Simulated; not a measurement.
# Nb2S4, LDA with on-site exact exchange: a self-consistent calculation at fixed positions

Program: an electronic-structure code (development build), plane waves with its own PAW datasets. The cell is strained, with displaced atoms. It was generated, and needn't be a real material.

## Input

Lengths are in Å, energies in eV and positions fractional. Keys for the starting density, mixing and convergence are left out.

```yaml
crystal:
  lattice:
    - [4.913722, 2.695319, -0.085632]
    - [1.615772, -2.656469, 0.000336]
    - [-1.819309, 0.157502, -21.690206]
  atoms:
    - { symbol: Nb, position: [0.446499, 0.654241, 0.003468] }
    - { symbol: Nb, position: [0.945311, 0.181647, 0.999882] }
    - { symbol: S, position: [0.069971, 0.608959, 0.928375] }
    - { symbol: S, position: [0.564504, 0.051037, 0.907478] }
    - { symbol: S, position: [0.163301, 0.638323, 0.064325] }
    - { symbol: S, position: [0.659791, 0.140025, 0.067175] }
kpoints:
  mp_grid: { grid: [3, 6, 1], shift: [0.5, 0.5, 0.0] }
magnetization:
  spin_polarized: true
scf:
  occupations: { method: fermi_dirac }
hamiltonian:
  pseudopotentials: { kind: paw }
  xc: lda
  hubbard:
    projectors: all-electron-ortho-atomic
    sites: [{ species: Nb, l: d, exx: { coeff: 0.18 } }]
basis:
  ecutwfc: 420
```

## Result

- Free energy: -12362.0371 eV per cell, -2060.3395 eV per atom (its zero depends on the PAW datasets)
- Energy extrapolated to zero smearing: -12361.9593 eV per cell
- Valence electrons: 50
- k-points at the start of the run: 9
- Spin: collinear, with every site's spin moment under 0.01 μB

Electrons near each atom are the smooth valence density's integral over a sphere (radii in Å: Nb 1.40, S 1.32). The spheres may overlap, only waves up to 11 Å⁻¹ are summed, and the values aren't ionic charges.

| Atom | Electrons |
|---|---|
| Nb 1 | 11.80 |
| Nb 2 | 11.93 |
| S 3 | 5.55 |
| S 4 | 5.10 |
| S 5 | 5.83 |
| S 6 | 5.73 |

Long-wave Fourier components of the smooth valence density, as the integral over the cell of the density times exp(-iG·r), in electrons:

| h k l | d, Å | Re | Im |
|---|---|---|---|
| 0 0 1 | 21.710 | 46.7 | 0.82 |
| 0 0 2 | 10.855 | 37.8 | 0.81 |
| 0 0 3 | 7.237 | 26.3 | -0.35 |
| 1 0 0 | 5.592 | -0.16 | -0.14 |
| 1 0 -1 | 5.485 | 0.33 | -0.06 |
| 0 0 4 | 5.428 | 15.7 | -2.23 |
| 1 0 1 | 5.348 | -0.01 | -0.47 |
| 1 0 -2 | 5.081 | 1.10 | -0.53 |
| 1 0 2 | 4.868 | 0.68 | -0.56 |
| 1 0 -3 | 4.542 | 1.65 | -1.47 |
| 0 0 5 | 4.342 | 8.19 | -4.01 |
| 1 0 3 | 4.316 | 1.47 | -0.13 |
| 1 0 -4 | 4.001 | 1.59 | -2.46 |
| 1 0 4 | 3.796 | 1.85 | 0.79 |

This state isn't known to be the ground state.
